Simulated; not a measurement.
# Se2Tb, r2SCAN: a self-consistent calculation at fixed positions

Program: an electronic-structure code (development build), plane waves with its own PAW datasets. The cell is a known structure type with other elements put in, then strained and with its atoms displaced. It was generated, and needn't be a real material.

## Input

Lengths are in Å, energies in eV and positions fractional. Keys for the starting density, mixing and convergence are left out.

```yaml
crystal:
  lattice:
    - [3.4709, -0.028212, 0.005361]
    - [-1.733069, 1.048916, 6.813605]
    - [1.759883, -3.001171, -0.014574]
  atoms:
    - { symbol: Se, position: [0.782101, 0.259427, 0.734336] }
    - { symbol: Tb, position: [0.350413, 0.007088, 0.332439] }
    - { symbol: Se, position: [0.562666, 0.759389, 0.606246] }
kpoints:
  mp_grid: { grid: [6, 3, 6], shift: [0.5, 0.0, 0.0] }
magnetization:
  spin_polarized: true
scf:
  occupations: { method: fermi_dirac, width: 0.0904 }
hamiltonian:
  pseudopotentials: { kind: paw }
  xc: r2scan
basis:
  ecutwfc: 500
```

## Result

- Free energy: -20915.8810 eV per cell, -6971.9603 eV per atom (its zero depends on the PAW datasets)
- Energy extrapolated to zero smearing: -20915.8478 eV per cell
- Valence electrons: 51
- k-points at the start of the run: 54
- Spin: collinear
- Total spin moment of the cell: about 6.6 μB

Electrons near each atom are the smooth valence density's integral over a sphere (radii in Å: Se 1.40, Tb 1.40). The spheres may overlap, only waves up to 11 Å⁻¹ are summed, and the values aren't ionic charges. The spin moments are the program's own, from other spheres that don't overlap.

| Atom | Electrons | Spin moment, μB |
|---|---|---|
| Se 1 | 15.19 | 0.07 |
| Tb 2 | 17.17 | 6.29 |
| Se 3 | 15.22 | 0.06 |

Long-wave Fourier components of the smooth valence density, as its integral over the cell times exp(-iG·r), in electrons:

| h k l | d, Å | Re | Im |
|---|---|---|---|
| 0 1 0 | 6.810 | 16.7 | -0.75 |
| 0 2 0 | 3.405 | -10.9 | 1.67 |
| 1 -1 1 | 2.991 | -14.9 | -6.60 |
| 1 0 0 | 2.952 | -14.6 | 5.65 |
| 0 0 1 | 2.950 | -15.2 | 7.68 |
| 1 0 1 | 2.896 | -10.1 | 1.87 |
| 0 1 -1 | 2.876 | -9.57 | 2.74 |
| 1 -1 0 | 2.854 | -13.2 | 2.41 |
| 1 -2 1 | 2.604 | -1.02 | 16.9 |
| 1 1 0 | 2.583 | -1.22 | -19.1 |
| 0 1 1 | 2.565 | -2.19 | -15.2 |
| 1 1 1 | 2.426 | 6.29 | 22.0 |
| 0 2 -1 | 2.425 | 5.92 | 22.5 |
| 1 -2 0 | 2.398 | 3.15 | -19.6 |

This state isn't known to be the ground state. An open f shell has many self-consistent states, and a run often ends in a higher one.
